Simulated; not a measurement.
# GdSn3Mg, PBE: a self-consistent calculation at fixed positions

Program: an electronic-structure code (development build), plane waves with its own PAW datasets. The cell is a known structure type with other elements put in, at an estimated volume. It was generated, and needn't be a real material.

## Input

Lengths are in Å, energies in eV and positions fractional. Keys for the starting density, mixing and convergence are left out.

```yaml
crystal:
  lattice:
    - [0.0, 4.661145, 0.0]
    - [4.661145, 0.0, 0.0]
    - [2.330573, 2.330573, -6.27632]
  atoms:
    - { symbol: Gd, position: [0.0, 0.0, 0.0] }
    - { symbol: Sn, position: [0.6108, 0.6108, 0.7784] }
    - { symbol: Sn, position: [0.3892, 0.3892, 0.2216] }
    - { symbol: Sn, position: [0.75, 0.25, 0.5] }
    - { symbol: Mg, position: [0.25, 0.75, 0.5] }
kpoints:
  mp_grid: { grid: [4, 4, 3], shift: [0.5, 0.5, 0.5] }
magnetization:
  spin_polarized: false
scf:
  occupations: { method: fermi_dirac }
  lower_state_search: "off"
hamiltonian:
  pseudopotentials: { kind: paw }
  xc: pbe
basis:
  ecutwfc: 420
```

## Result

- Free energy: -29322.6880 eV per cell, -5864.5376 eV per atom (its zero depends on the PAW datasets)
- Energy extrapolated to zero smearing: -29322.2125 eV per cell
- Valence electrons: 70
- k-points at the start of the run: 16
- Spin: not polarised

Electrons near each atom are the smooth valence density's integral over a sphere (radii in Å: Gd 1.40, Sn 1.40, Mg 1.40). The spheres may overlap, only waves up to 11 Å⁻¹ are summed, and the values aren't ionic charges.

| Atom | Electrons |
|---|---|
| Gd 1 | 15.77 |
| Sn 2 | 12.37 |
| Sn 3 | 12.37 |
| Sn 4 | 12.29 |
| Mg 5 | 8.93 |

Long-wave Fourier components of the smooth valence density, as its integral over the cell times exp(-iG·r), in electrons:

| h k l | d, Å | Re | Im |
|---|---|---|---|
| 0 0 1 | 6.276 | -1.28 | 0.00 |
| 0 1 0 | 4.370 | -2.77 | -2.31 |
| 0 1 1 | 4.370 | -2.76 | 2.31 |
| 1 0 0 | 4.370 | -2.77 | 2.31 |
| 1 0 1 | 4.370 | -2.76 | -2.31 |
| 1 -1 0 | 3.296 | 12.7 | 0.00 |
| 1 1 1 | 3.296 | 12.7 | 0.00 |
| 0 0 2 | 3.138 | 10.7 | 0.00 |
| 0 1 2 | 3.114 | 19.3 | -1.30 |
| 1 0 2 | 3.114 | 19.3 | 1.30 |
| 0 1 -1 | 3.114 | 19.3 | 1.30 |
| 1 0 -1 | 3.114 | 19.3 | -1.30 |
| 1 1 2 | 2.918 | 28.0 | 0.00 |
| 1 -1 1 | 2.918 | 28.0 | 0.00 |

This state isn't known to be the ground state.
